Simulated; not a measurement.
# Al4Ho2, PBE +U: a self-consistent calculation at fixed positions

Program: an electronic-structure code (development build), plane waves with its own PAW datasets. The cell is a known structure type with other elements put in, at an estimated volume. It was generated, and needn't be a real material.

## Input

Lengths are in Å, energies in eV and positions fractional. Keys for the starting density, mixing and convergence are left out.

```yaml
crystal:
  lattice:
    - [2.14866986, 3.72160583, 0.0]
    - [-2.14866986, 3.72160583, 4.07600943]
    - [4.29733972, 0.0, 4.07600943]
  atoms:
    - { symbol: Al, position: [0.25, 0.4167, 0.0833] }
    - { symbol: Al, position: [0.75, 0.9167, 0.5833] }
    - { symbol: Al, position: [0.24995, 0.08335, 0.41665] }
    - { symbol: Al, position: [0.74995, 0.58335, 0.91665] }
    - { symbol: Ho, position: [0.0, 0.0, 0.0] }
    - { symbol: Ho, position: [0.5, 0.5, 0.5] }
kpoints:
  mp_grid: { grid: [5, 4, 4], shift: [0.0, 0.0, 0.0] }
magnetization:
  spin_polarized: true
scf:
  occupations: { method: fermi_dirac, width: 0.0208 }
hamiltonian:
  pseudopotentials: { kind: paw }
  xc: pbe
  hubbard:
    projectors: all-electron-ortho-atomic
    sites: [{ species: Ho, l: f, u_eff: 5.68 }]
basis:
  ecutwfc: 420
```

## Result

- Free energy: -24789.6555 eV per cell, -4131.6092 eV per atom (its zero depends on the PAW datasets)
- Energy extrapolated to zero smearing: -24789.6528 eV per cell
- Valence electrons: 54
- k-points at the start of the run: 42 (the crystal's symmetry wasn't imposed)
- Spin: collinear
- Total spin moment of the cell: about 0.0 μB

Electrons near each atom are the smooth valence density's integral over a sphere (radii in Å: Al 1.40, Ho 1.40). The spheres may overlap, only waves up to 11 Å⁻¹ are summed, and the values aren't ionic charges. The spin moments are the program's own, from other spheres that don't overlap.

| Atom | Electrons | Spin moment, μB |
|---|---|---|
| Al 1 | 2.28 | 0.00 |
| Al 2 | 2.28 | 0.00 |
| Al 3 | 2.28 | 0.00 |
| Al 4 | 2.28 | 0.00 |
| Ho 5 | 18.72 | -4.09 |
| Ho 6 | 18.72 | 4.09 |

Long-wave Fourier components of the smooth valence density, as the integral over the cell of the density times exp(-iG·r), in electrons:

| h k l | d, Å | Re | Im |
|---|---|---|---|
| 0 1 1 | 4.076 | 26.8 | 0.00 |
| 1 1 0 | 3.722 | 28.3 | 0.00 |
| 0 1 -1 | 3.722 | 28.3 | 0.00 |
| 1 0 1 | 3.722 | 28.3 | 0.00 |
| 1 0 -1 | 2.748 | 25.6 | 0.00 |
| 1 2 1 | 2.748 | 25.6 | 0.00 |
| 0 0 2 | 2.748 | 25.6 | 0.00 |
| 0 2 0 | 2.748 | 25.6 | 0.00 |
| 1 1 2 | 2.748 | 25.6 | 0.00 |
| 1 -1 0 | 2.748 | 25.6 | 0.00 |
| 1 2 -1 | 2.149 | 19.6 | 0.00 |
| 2 1 1 | 2.149 | 19.6 | 0.00 |
| 1 -1 2 | 2.149 | 19.6 | 0.00 |
| 0 2 2 | 2.038 | 18.7 | 0.00 |

This state isn't known to be the ground state. An open f shell has many self-consistent states, and a run often ends in a higher one.
